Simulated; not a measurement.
# V2Co4O8, PBE +U: a self-consistent calculation at fixed positions

Program: an electronic-structure code (development build), plane waves with its own PAW datasets. The cell is a known structure type with other elements put in, at an estimated volume. It was generated, and needn't be a real material.

## Input

Lengths are in Å, energies in eV and positions fractional. Keys for the starting density, mixing and convergence are left out.

```yaml
crystal:
  lattice:
    - [0.0, 4.08404947, 4.08404947]
    - [4.08404947, 0.0, 4.08404947]
    - [4.08404947, 4.08404947, 0.0]
  atoms:
    - { symbol: V, position: [0.0, 0.0, 0.0] }
    - { symbol: V, position: [0.25, 0.25, 0.25] }
    - { symbol: Co, position: [0.625, 0.625, 0.625] }
    - { symbol: Co, position: [0.125, 0.625, 0.625] }
    - { symbol: Co, position: [0.625, 0.625, 0.125] }
    - { symbol: Co, position: [0.625, 0.125, 0.625] }
    - { symbol: O, position: [0.389, 0.389, 0.389] }
    - { symbol: O, position: [0.417, 0.861, 0.861] }
    - { symbol: O, position: [0.389, 0.389, 0.833] }
    - { symbol: O, position: [0.861, 0.417, 0.861] }
    - { symbol: O, position: [0.833, 0.389, 0.389] }
    - { symbol: O, position: [0.861, 0.861, 0.861] }
    - { symbol: O, position: [0.389, 0.833, 0.389] }
    - { symbol: O, position: [0.861, 0.861, 0.417] }
kpoints:
  mp_grid: { grid: [4, 4, 4], shift: [0.0, 0.0, 0.0] }
magnetization:
  spin_polarized: true
scf:
  occupations: { method: fermi_dirac, width: 0.0241 }
hamiltonian:
  pseudopotentials: { kind: paw }
  xc: pbe
  hubbard:
    projectors: all-electron-ortho-atomic
    sites:
      - { species: Co, l: d, u_eff: 5.37 }
      - { species: V, l: d, u_eff: 5.41 }
basis:
  ecutwfc: 420
```

## Result

- Free energy: -30850.8308 eV per cell, -2203.6308 eV per atom (its zero depends on the PAW datasets)
- Energy extrapolated to zero smearing: -30850.8301 eV per cell
- Valence electrons: 142
- k-points at the start of the run: 36 (the crystal's symmetry wasn't imposed)
- Spin: collinear
- Total spin moment of the cell: about 10.0 μB

Electrons near each atom are the smooth valence density's integral over a sphere (radii in Å: V 1.40, Co 1.39, O 0.95). The spheres may overlap, only waves up to 11 Å⁻¹ are summed, and the values aren't ionic charges. The spin moments are the program's own, from other spheres that don't overlap.

| Atom | Electrons | Spin moment, μB |
|---|---|---|
| V 1 | 12.50 | 1.65 |
| V 2 | 12.50 | 1.65 |
| Co 3 | 17.70 | 0.20 |
| Co 4 | 17.71 | 0.25 |
| Co 5 | 17.68 | 2.43 |
| Co 6 | 17.68 | 2.43 |
| O 7 | 5.80 | 0.00 |
| O 8 | 5.80 | -0.01 |
| O 9 | 5.78 | -0.04 |
| O 10 | 5.78 | -0.04 |
| O 11 | 5.80 | -0.01 |
| O 12 | 5.80 | 0.00 |
| O 13 | 5.78 | -0.04 |
| O 14 | 5.78 | -0.04 |

Long-wave Fourier components of the smooth valence density, as its integral over the cell times exp(-iG·r), in electrons:

| h k l | d, Å | Re | Im |
|---|---|---|---|
| 0 0 1 | 4.716 | -14.4 | 14.4 |
| 0 1 0 | 4.716 | -14.4 | 14.4 |
| 1 0 0 | 4.716 | -14.4 | 14.4 |
| 1 1 1 | 4.716 | -14.4 | -14.4 |
| 0 1 1 | 4.084 | 0.00 | 0.22 |
| 0 1 -1 | 2.888 | 17.0 | 0.00 |
| 1 0 -1 | 2.888 | 17.0 | 0.00 |
| 1 1 2 | 2.888 | 17.0 | 0.00 |
| 1 2 1 | 2.888 | 17.0 | 0.00 |
| 1 -1 0 | 2.888 | 17.0 | 0.00 |
| 2 1 1 | 2.888 | 17.1 | 0.00 |
| 1 2 2 | 2.463 | 21.9 | -21.9 |
| 2 1 2 | 2.463 | 22.0 | -22.0 |
| 0 1 2 | 2.463 | 21.9 | 21.9 |

This state isn't known to be the ground state.
